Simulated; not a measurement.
# ReB6Sr2Zn, a composed functional: a self-consistent calculation at fixed positions

Program: an electronic-structure code (development build), plane waves with its own PAW datasets. The cell is a known structure type with other elements put in, then strained and with its atoms displaced. It was generated, and needn't be a real material.

## Input

Lengths are in Å, energies in eV and positions fractional. Keys for the starting density, mixing and convergence are left out.

```yaml
crystal:
  lattice:
    - [0.014089, 5.517802, -0.053473]
    - [5.436297, 0.014089, -0.025241]
    - [2.743304, 2.804313, -3.923811]
  atoms:
    - { symbol: Re, position: [0.489529, 0.492399, 0.032563] }
    - { symbol: B, position: [0.252666, 0.254792, 0.496752] }
    - { symbol: B, position: [0.751306, 0.734774, 0.524962] }
    - { symbol: B, position: [0.202102, 0.287755, 0.002476] }
    - { symbol: B, position: [0.266097, 0.768907, 0.993682] }
    - { symbol: B, position: [0.783659, 0.718578, 0.001876] }
    - { symbol: B, position: [0.692028, 0.219538, 0.037388] }
    - { symbol: Sr, position: [0.734804, 0.247615, 0.530346] }
    - { symbol: Sr, position: [0.230122, 0.738067, 0.525152] }
    - { symbol: Zn, position: [0.982215, 0.991649, 0.021843] }
kpoints:
  mp_grid: { grid: [4, 4, 5], shift: [0.5, 0.5, 0.5] }
magnetization:
  spin_polarized: false
scf:
  occupations: { method: fermi_dirac, width: 0.0166 }
  lower_state_search: "off"
hamiltonian:
  pseudopotentials: { kind: paw }
  xc: { exchange: rpw86, correlation: vwn5 }
basis:
  ecutwfc: 420
```

## Result

- Free energy: -22622.9021 eV per cell, -2262.2902 eV per atom (its zero depends on the PAW datasets)
- Energy extrapolated to zero smearing: -22622.9002 eV per cell
- Valence electrons: 65
- k-points at the start of the run: 40
- Spin: not polarised

Electrons near each atom are the smooth valence density's integral over a sphere (radii in Å: Re 1.40, B 1.15, Sr 1.40, Zn 1.40). The spheres may overlap, only waves up to 11 Å⁻¹ are summed, and the values aren't ionic charges.

| Atom | Electrons |
|---|---|
| Re 1 | 15.28 |
| B 2 | 3.28 |
| B 3 | 2.99 |
| B 4 | 2.92 |
| B 5 | 3.05 |
| B 6 | 3.13 |
| B 7 | 3.19 |
| Sr 8 | 8.41 |
| Sr 9 | 8.45 |
| Zn 10 | 12.84 |

Long-wave Fourier components of the smooth valence density, as its integral over the cell times exp(-iG·r), in electrons:

| h k l | d, Å | Re | Im |
|---|---|---|---|
| 1 0 1 | 4.540 | -1.39 | 1.43 |
| 0 1 1 | 4.473 | -1.54 | 0.89 |
| 1 0 0 | 4.457 | -1.05 | 0.31 |
| 0 1 0 | 4.434 | -2.22 | 0.00 |
| 0 0 1 | 3.884 | 11.4 | -1.47 |
| 1 1 1 | 3.882 | 11.3 | -0.44 |
| 1 -1 0 | 3.862 | 11.1 | -0.36 |
| 1 1 2 | 2.774 | 21.1 | -4.56 |
| 2 0 1 | 2.759 | 22.0 | -0.30 |
| 1 -1 1 | 2.748 | 21.0 | -2.59 |
| 1 -1 -1 | 2.729 | 20.5 | 4.85 |
| 1 1 0 | 2.718 | 20.7 | 3.70 |
| 0 2 1 | 2.718 | 21.4 | -1.57 |
| 2 1 2 | 2.364 | 0.52 | 1.29 |

This state isn't known to be the ground state.
